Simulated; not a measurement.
# N6Pb3Cr2, RPBE with spin-orbit coupling: a self-consistent calculation at fixed positions

Program: an electronic-structure code (development build), plane waves with its own PAW datasets. The cell is a known structure type with other elements put in, at an estimated volume. It was generated, and needn't be a real material.

## Input

Lengths are in Å, energies in eV and positions fractional. Keys for the starting density, mixing and convergence are left out.

```yaml
crystal:
  lattice:
    - [0.0, 3.863584, 0.0]
    - [3.863584, 0.0, 0.0]
    - [1.931792, 1.931792, -10.000302]
  atoms:
    - { symbol: "N", position: [0.9129, 0.4129, 0.1742] }
    - { symbol: "N", position: [0.4129, 0.9129, 0.1742] }
    - { symbol: "N", position: [0.0871, 0.5871, 0.8258] }
    - { symbol: "N", position: [0.5871, 0.0871, 0.8258] }
    - { symbol: Pb, position: [0.0, 0.0, 0.0] }
    - { symbol: Cr, position: [0.3977, 0.3977, 0.2046] }
    - { symbol: Cr, position: [0.6023, 0.6023, 0.7954] }
    - { symbol: "N", position: [0.3051, 0.3051, 0.3898] }
    - { symbol: "N", position: [0.6949, 0.6949, 0.6102] }
    - { symbol: Pb, position: [0.8195, 0.8195, 0.361] }
    - { symbol: Pb, position: [0.1805, 0.1805, 0.639] }
kpoints:
  mp_grid: { grid: [5, 5, 2], shift: [0.5, 0.5, 0.0] }
magnetization:
  noncollinear: true
  spin_orbit: true
scf:
  occupations: { method: fermi_dirac }
hamiltonian:
  pseudopotentials: { kind: paw_fr }
  xc: rpbe
basis:
  ecutwfc: 420
```

## Result

- Free energy: -44952.3351 eV per cell, -4086.5759 eV per atom (its zero depends on the PAW datasets)
- Energy extrapolated to zero smearing: -44952.2703 eV per cell
- Valence electrons: 100
- k-points at the start of the run: 18
- Spin: spinor wavefunctions, with every site's spin moment under 0.01 μB

Electrons near each atom are the smooth valence density's integral over a sphere (radii in Å: N 1.02, Pb 1.40, Cr 1.40). The spheres may overlap, only waves up to 11 Å⁻¹ are summed, and the values aren't ionic charges.

| Atom | Electrons |
|---|---|
| N 1 | 4.79 |
| N 2 | 4.79 |
| N 3 | 4.79 |
| N 4 | 4.79 |
| Pb 5 | 11.94 |
| Cr 6 | 14.47 |
| Cr 7 | 14.47 |
| N 8 | 4.68 |
| N 9 | 4.68 |
| Pb 10 | 11.92 |
| Pb 11 | 11.92 |

Long-wave Fourier components of the smooth valence density, as its integral over the cell times exp(-iG·r), in electrons:

| h k l | d, Å | Re | Im |
|---|---|---|---|
| 0 0 1 | 10.000 | 5.22 | 0.00 |
| 0 0 2 | 5.000 | -21.5 | 0.00 |
| 0 1 0 | 3.793 | -2.64 | 0.00 |
| 0 1 1 | 3.793 | -2.64 | 0.00 |
| 1 0 0 | 3.793 | -2.64 | 0.00 |
| 1 0 1 | 3.793 | -2.64 | 0.00 |
| 0 1 2 | 3.343 | 5.68 | 0.00 |
| 0 1 -1 | 3.343 | 5.68 | 0.00 |
| 1 0 2 | 3.343 | 5.68 | 0.00 |
| 1 0 -1 | 3.343 | 5.68 | 0.00 |
| 0 0 3 | 3.333 | -3.44 | 0.00 |
| 0 1 3 | 2.779 | 29.5 | 0.00 |
| 0 1 -2 | 2.779 | 29.5 | 0.00 |
| 1 0 3 | 2.779 | 29.5 | 0.00 |

This state isn't known to be the ground state.
